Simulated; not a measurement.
# Ca2Se6Ta2, LDA: a self-consistent calculation at fixed positions

Program: an electronic-structure code (development build), plane waves with its own PAW datasets. The cell is a known structure type with other elements put in, then strained and with its atoms displaced. It was generated, and needn't be a real material.

## Input

Lengths are in Å, energies in eV and positions fractional. Keys for the starting density, mixing and convergence are left out.

```yaml
crystal:
  lattice:
    - [7.033262, 0.00228, 0.001362]
    - [-3.514657, 6.088802, -0.000305]
    - [0.001143, 0.000364, 5.90281]
  atoms:
    - { symbol: Ca, position: [0.340032, 0.665692, 0.76701] }
    - { symbol: Ca, position: [0.635617, 0.338597, 0.245735] }
    - { symbol: Se, position: [0.165738, 0.338299, 0.247497] }
    - { symbol: Se, position: [0.79722, 0.132254, 0.723301] }
    - { symbol: Se, position: [0.68899, 0.844695, 0.245967] }
    - { symbol: Se, position: [0.835219, 0.642898, 0.713025] }
    - { symbol: Se, position: [0.203672, 0.82149, 0.254572] }
    - { symbol: Se, position: [0.339362, 0.178115, 0.738984] }
    - { symbol: Ta, position: [0.984444, 0.00445, 0.997526] }
    - { symbol: Ta, position: [0.011792, 0.027158, 0.49321] }
kpoints:
  mp_grid: { grid: [3, 3, 3], shift: [0.0, 0.0, 0.5] }
magnetization:
  spin_polarized: false
scf:
  occupations: { method: fermi_dirac }
  lower_state_search: "off"
hamiltonian:
  pseudopotentials: { kind: paw }
  xc: lda
basis:
  ecutwfc: 420
```

## Result

- Free energy: -55218.8454 eV per cell, -5521.8845 eV per atom (its zero depends on the PAW datasets)
- Energy extrapolated to zero smearing: -55218.7831 eV per cell
- Valence electrons: 142
- k-points at the start of the run: 14
- Spin: not polarised

Electrons near each atom are the smooth valence density's integral over a sphere (radii in Å: Ca 1.40, Se 1.40, Ta 1.40). The spheres may overlap, only waves up to 11 Å⁻¹ are summed, and the values aren't ionic charges.

| Atom | Electrons |
|---|---|
| Ca 1 | 8.21 |
| Ca 2 | 8.20 |
| Se 3 | 15.27 |
| Se 4 | 15.24 |
| Se 5 | 15.35 |
| Se 6 | 15.02 |
| Se 7 | 14.96 |
| Se 8 | 15.16 |
| Ta 9 | 11.37 |
| Ta 10 | 11.54 |

Long-wave Fourier components of the smooth valence density, as its integral over the cell times exp(-iG·r), in electrons:

| h k l | d, Å | Re | Im |
|---|---|---|---|
| 1 0 0 | 6.092 | 21.6 | 0.56 |
| 0 1 0 | 6.090 | 26.7 | -1.59 |
| 1 -1 0 | 6.089 | 24.8 | 3.38 |
| 0 0 1 | 5.903 | -5.44 | -0.91 |
| 1 0 1 | 4.240 | -15.3 | -3.88 |
| 1 -1 1 | 4.239 | 12.3 | 2.89 |
| 0 1 1 | 4.239 | 10.4 | 1.82 |
| 1 0 -1 | 4.239 | 10.5 | -0.88 |
| 0 1 -1 | 4.238 | -11.2 | 1.39 |
| 1 -1 -1 | 4.238 | -12.9 | 3.47 |
| 1 1 0 | 3.517 | 2.55 | 5.18 |
| 2 -1 0 | 3.517 | 5.11 | 8.35 |
| 1 -2 0 | 3.515 | 4.86 | 15.7 |
| 2 0 0 | 3.046 | -31.6 | 2.37 |

This state isn't known to be the ground state.
